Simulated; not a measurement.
# Sb2Au2Na4, r2SCAN: a self-consistent calculation at fixed positions

Program: an electronic-structure code (development build), plane waves with its own PAW datasets. The cell is disordered. It was generated, and needn't be a real material.

## Input

Lengths are in Å, energies in eV and positions fractional. Keys for the starting density, mixing and convergence are left out.

```yaml
crystal:
  lattice:
    - [5.598605, 0.945813, -0.613881]
    - [-0.077001, 6.38604, -0.017433]
    - [-0.188492, -0.608684, 6.401129]
  atoms:
    - { symbol: Sb, position: [0.046019, 0.321156, 0.332702] }
    - { symbol: Sb, position: [0.668388, 0.236816, 0.985597] }
    - { symbol: Au, position: [0.505098, 0.427834, 0.586444] }
    - { symbol: Au, position: [0.219949, 0.720313, 0.299211] }
    - { symbol: Na, position: [0.679623, 0.74606, 0.110575] }
    - { symbol: Na, position: [0.048747, 0.474681, 0.805973] }
    - { symbol: Na, position: [0.161842, 0.966116, 0.877586] }
    - { symbol: Na, position: [0.62329, 0.886403, 0.617511] }
kpoints:
  mp_grid: { grid: [3, 3, 3], shift: [0.5, 0.0, 0.0] }
magnetization:
  spin_polarized: false
scf:
  occupations: { method: fermi_dirac }
  lower_state_search: "off"
hamiltonian:
  pseudopotentials: { kind: paw }
  xc: r2scan
basis:
  ecutwfc: 500
```

## Result

- Free energy: -45280.6189 eV per cell, -5660.0774 eV per atom (its zero depends on the PAW datasets)
- Energy extrapolated to zero smearing: -45280.5647 eV per cell
- Valence electrons: 104
- k-points at the start of the run: 14
- Spin: not polarised

Electrons near each atom are the smooth valence density's integral over a sphere (radii in Å: Sb 1.40, Au 1.40, Na 1.40). The spheres may overlap, only waves up to 11 Å⁻¹ are summed, and the values aren't ionic charges.

| Atom | Electrons |
|---|---|
| Sb 1 | 12.95 |
| Sb 2 | 13.05 |
| Au 3 | 17.74 |
| Au 4 | 17.75 |
| Na 5 | 8.24 |
| Na 6 | 8.25 |
| Na 7 | 8.22 |
| Na 8 | 8.25 |

Long-wave Fourier components of the smooth valence density, as the integral over the cell of the density times exp(-iG·r), in electrons:

| h k l | d, Å | Re | Im |
|---|---|---|---|
| 0 0 1 | 6.340 | -4.23 | -4.08 |
| 0 1 0 | 6.292 | -17.1 | -1.75 |
| 1 0 0 | 5.588 | -4.86 | -4.64 |
| 0 1 -1 | 4.645 | 3.16 | -4.46 |
| 1 0 -1 | 4.514 | 18.9 | 24.5 |
| 1 1 0 | 4.507 | 13.5 | 2.43 |
| 0 1 1 | 4.307 | 25.3 | -0.22 |
| 1 1 -1 | 4.000 | 4.14 | 0.11 |
| 1 0 1 | 3.931 | -2.46 | -0.84 |
| 1 -1 0 | 3.912 | -11.1 | 6.05 |
| 1 1 1 | 3.416 | -5.81 | -5.45 |
| 1 -1 -1 | 3.407 | -19.4 | -20.4 |
| 1 -1 1 | 3.257 | 1.31 | -0.28 |
| 0 0 2 | 3.170 | -2.91 | 3.46 |

This state isn't known to be the ground state.
